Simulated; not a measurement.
# BaSnAg2Se4, r2SCANh: a self-consistent calculation at fixed positions

Program: an electronic-structure code (development build), plane waves with its own PAW datasets. The cell is a known structure type with other elements put in, at an estimated volume. It was generated, and needn't be a real material.

## Input

Lengths are in Å, energies in eV and positions fractional. Keys for the starting density, mixing and convergence are left out.

```yaml
crystal:
  lattice:
    - [-3.635534, 4.14054, 3.496274]
    - [3.635534, -4.14054, 3.496274]
    - [3.635534, 4.14054, -3.496274]
  atoms:
    - { symbol: Ba, position: [0.0, 0.0, 0.0] }
    - { symbol: Sn, position: [0.5, 0.0, 0.5] }
    - { symbol: Ag, position: [0.2041, 0.5, 0.7041] }
    - { symbol: Ag, position: [0.7959, 0.5, 0.2959] }
    - { symbol: Se, position: [0.5335, 0.3959, 0.5262] }
    - { symbol: Se, position: [0.8697, 0.0073, 0.4738] }
    - { symbol: Se, position: [0.4665, 0.9927, 0.8624] }
    - { symbol: Se, position: [0.1303, 0.6041, 0.1376] }
kpoints:
  mp_grid: { grid: [2, 2, 2], shift: [0, 0, 0] }
magnetization:
  spin_polarized: false
scf:
  occupations: { method: methfessel_paxton, width: 0.0303 }
hamiltonian:
  pseudopotentials: { kind: paw }
  xc: r2scanh
basis:
  ecutwfc: 500
```

## Result

The hybrid ran on the mesh above. Its free energy and density were then corrected to a 4×4×4 mesh, by adding the change that an r2SCAN run showed between the two meshes.

- Free energy: -49128.7377 eV per cell, -6141.0922 eV per atom (its zero depends on the PAW datasets)
- Valence electrons: 126
- k-points at the start of the run: 5
- Spin: not polarised

Electrons near each atom are the smooth valence density's integral over a sphere (radii in Å: Ba 1.40, Sn 1.40, Ag 1.40, Se 1.40). The spheres may overlap, only waves up to 11 Å⁻¹ are summed, and the values aren't ionic charges.

| Atom | Electrons |
|---|---|
| Ba 1 | 7.31 |
| Sn 2 | 12.50 |
| Ag 3 | 18.06 |
| Ag 4 | 18.06 |
| Se 5 | 15.21 |
| Se 6 | 15.21 |
| Se 7 | 15.21 |
| Se 8 | 15.21 |

Long-wave Fourier components of the smooth valence density, as its integral over the cell times exp(-iG·r), in electrons:

| h k l | d, Å | Re | Im |
|---|---|---|---|
| 1 -1 0 | 5.464 | -23.6 | 0.00 |
| 0 0 1 | 5.464 | -23.6 | 0.00 |
| 0 1 -1 | 5.343 | -3.49 | 0.00 |
| 1 0 0 | 5.343 | -3.49 | 0.00 |
| 0 1 0 | 5.040 | -9.35 | 0.00 |
| 1 0 -1 | 5.040 | -9.35 | 0.00 |
| 1 -1 1 | 4.141 | -36.5 | 0.00 |
| 1 -1 -1 | 3.635 | 5.08 | 0.00 |
| 1 1 -1 | 3.496 | 2.06 | 0.00 |
| 1 -2 1 | 3.199 | 32.0 | -35.0 |
| 2 -1 0 | 3.199 | 32.0 | 35.0 |
| 0 1 -2 | 3.199 | 32.0 | -35.0 |
| 1 0 1 | 3.199 | 32.0 | -35.0 |
| 1 -2 0 | 3.006 | 7.47 | 23.5 |

This state isn't known to be the ground state.
